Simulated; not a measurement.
# CrHgCl6Cs2, PBE +U: a self-consistent calculation at fixed positions

Program: an electronic-structure code (development build), plane waves with its own PAW datasets. The cell is a known structure type with other elements put in, at an estimated volume. It was generated, and needn't be a real material.

## Input

Lengths are in Å, energies in eV and positions fractional. Keys for the starting density, mixing and convergence are left out.

```yaml
crystal:
  lattice:
    - [0.0, 7.411788, 0.0]
    - [7.411788, 0.0, 0.0]
    - [3.705894, 3.705894, -5.422214]
  atoms:
    - { symbol: Cr, position: [0.0, 0.0, 0.0] }
    - { symbol: Hg, position: [0.5, 0.5, 0.0] }
    - { symbol: Cl, position: [0.288, 0.288, 0.424] }
    - { symbol: Cl, position: [0.712, 0.712, 0.576] }
    - { symbol: Cs, position: [0.75, 0.25, 0.5] }
    - { symbol: Cs, position: [0.25, 0.75, 0.5] }
    - { symbol: Cl, position: [0.218, 0.218, 0.0] }
    - { symbol: Cl, position: [0.218, 0.782, 0.0] }
    - { symbol: Cl, position: [0.782, 0.782, 0.0] }
    - { symbol: Cl, position: [0.782, 0.218, 0.0] }
kpoints:
  mp_grid: { grid: [3, 3, 4], shift: [0.0, 0.0, 0.0] }
magnetization:
  spin_polarized: true
scf:
  occupations: { method: gaussian, width: 0.2717 }
hamiltonian:
  pseudopotentials: { kind: paw }
  xc: pbe
  hubbard:
    projectors: atomic
    sites: [{ species: Cr, l: d, u_eff: 1.63 }]
    double_counting: amf
basis:
  ecutwfc: 420
```

## Result

- Free energy: -35022.8855 eV per cell, -3502.2886 eV per atom (its zero depends on the PAW datasets)
- Energy extrapolated to zero smearing: -35022.8855 eV per cell
- Valence electrons: 94
- k-points at the start of the run: 14
- Spin: collinear
- Total spin moment of the cell: about 4.0 μB

Electrons near each atom are the smooth valence density's integral over a sphere (radii in Å: Cr 1.40, Hg 1.40, Cl 1.28, Cs 1.40). The spheres may overlap, only waves up to 11 Å⁻¹ are summed, and the values aren't ionic charges. The spin moments are the program's own, from other spheres that don't overlap.

| Atom | Electrons | Spin moment, μB |
|---|---|---|
| Cr 1 | 13.35 | 3.12 |
| Hg 2 | 18.62 | 0.01 |
| Cl 3 | 6.26 | 0.01 |
| Cl 4 | 6.26 | 0.01 |
| Cs 5 | 6.68 | 0.00 |
| Cs 6 | 6.68 | 0.00 |
| Cl 7 | 6.27 | 0.02 |
| Cl 8 | 6.27 | 0.02 |
| Cl 9 | 6.27 | 0.02 |
| Cl 10 | 6.27 | 0.02 |

Eigenvalues of the Hubbard occupation matrices (spin up; spin down):

- Cr 1 3d: 0.46 0.93 0.98 0.99 0.99; 0.12 0.12 0.13 0.19 0.42

Long-wave Fourier components of the smooth valence density, as its integral over the cell times exp(-iG·r), in electrons:

| h k l | d, Å | Re | Im |
|---|---|---|---|
| 0 1 0 | 6.119 | -3.12 | 0.00 |
| 0 1 1 | 6.119 | -3.12 | 0.00 |
| 1 0 0 | 6.119 | -3.12 | 0.00 |
| 1 0 1 | 6.119 | -3.12 | 0.00 |
| 0 0 1 | 5.422 | 29.6 | 0.00 |
| 1 1 1 | 5.241 | 28.8 | 0.00 |
| 1 -1 0 | 5.241 | 28.8 | 0.00 |
| 1 1 0 | 3.768 | 26.4 | 0.00 |
| 1 1 2 | 3.768 | 26.4 | 0.00 |
| 1 -1 1 | 3.768 | 26.4 | 0.00 |
| 1 -1 -1 | 3.768 | 26.4 | 0.00 |
| 0 2 1 | 3.706 | 25.6 | 0.00 |
| 2 0 1 | 3.706 | 25.6 | 0.00 |
| 0 1 2 | 3.249 | 4.93 | 0.00 |

This state isn't known to be the ground state.
